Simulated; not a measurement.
# Zr2Si2O8, PBE: a self-consistent calculation at fixed positions

Program: an electronic-structure code (development build), plane waves with its own PAW datasets. The cell is a slab in vacuum. It was generated, and needn't be a real material.

## Input

Lengths are in Å, energies in eV and positions fractional. Keys for the starting density, mixing and convergence are left out.

```yaml
crystal:
  lattice:
    - [5.544164, 0.0, 0.0]
    - [-2.38491, 5.037253, 0.0]
    - [0.0, 0.0, 14.969691]
  atoms:
    - { symbol: Zr, position: [0.577753, 0.792548, 0.180087] }
    - { symbol: Zr, position: [0.07484, 0.818683, 0.027401] }
    - { symbol: Si, position: [0.572534, 0.32339, 0.030076] }
    - { symbol: Si, position: [0.085412, 0.299675, 0.177904] }
    - { symbol: O, position: [0.825005, 0.692948, 0.271293] }
    - { symbol: O, position: [0.817259, 0.205053, 0.233082] }
    - { symbol: O, position: [0.48039, 0.031898, 0.082789] }
    - { symbol: O, position: [0.991735, 0.037916, 0.123167] }
    - { symbol: O, position: [0.360306, 0.373348, 0.233401] }
    - { symbol: O, position: [0.681072, 0.592854, 0.082674] }
    - { symbol: O, position: [0.160127, 0.578581, 0.124486] }
    - { symbol: O, position: [0.357829, 0.858517, 0.271455] }
kpoints:
  mp_grid: { grid: [4, 4, 1], shift: [0.0, 0.0, 0.0] }
magnetization:
  spin_polarized: false
scf:
  occupations: { method: fermi_dirac }
  lower_state_search: "off"
hamiltonian:
  pseudopotentials: { kind: paw }
  xc: pbe
basis:
  ecutwfc: 420
```

## Result

- Free energy: -14176.8576 eV per cell, -1181.4048 eV per atom (its zero depends on the PAW datasets)
- Energy extrapolated to zero smearing: -14176.6688 eV per cell
- Valence electrons: 80
- k-points at the start of the run: 10
- Spin: not polarised

Electrons near each atom are the smooth valence density's integral over a sphere (radii in Å: Zr 1.40, Si 1.40, O 0.95). The spheres may overlap, only waves up to 11 Å⁻¹ are summed, and the values aren't ionic charges.

| Atom | Electrons |
|---|---|
| Zr 1 | 10.46 |
| Zr 2 | 10.03 |
| Si 3 | 5.14 |
| Si 4 | 7.83 |
| O 5 | 5.25 |
| O 6 | 5.73 |
| O 7 | 5.80 |
| O 8 | 5.92 |
| O 9 | 5.68 |
| O 10 | 5.94 |
| O 11 | 5.83 |
| O 12 | 5.36 |

Long-wave Fourier components of the smooth valence density, as its integral over the cell times exp(-iG·r), in electrons:

| h k l | d, Å | Re | Im |
|---|---|---|---|
| 0 0 1 | 14.970 | 39.7 | -54.6 |
| 0 0 2 | 7.485 | -12.4 | -35.8 |
| 0 1 0 | 5.037 | 4.58 | 15.1 |
| 1 0 0 | 5.011 | -1.84 | 1.41 |
| 0 0 3 | 4.990 | -7.58 | -1.54 |
| 0 1 1 | 4.774 | 12.2 | 6.46 |
| 0 1 -1 | 4.774 | -4.86 | 10.2 |
| 1 0 1 | 4.752 | 4.72 | 3.35 |
| 1 0 -1 | 4.752 | -0.30 | -5.14 |
| 1 -1 0 | 4.697 | 1.42 | -0.79 |
| 1 -1 1 | 4.481 | 8.83 | -7.43 |
| 1 -1 -1 | 4.481 | -6.97 | -4.41 |
| 0 1 2 | 4.179 | 7.65 | -0.19 |
| 0 1 -2 | 4.179 | -2.76 | 4.60 |

This state isn't known to be the ground state.
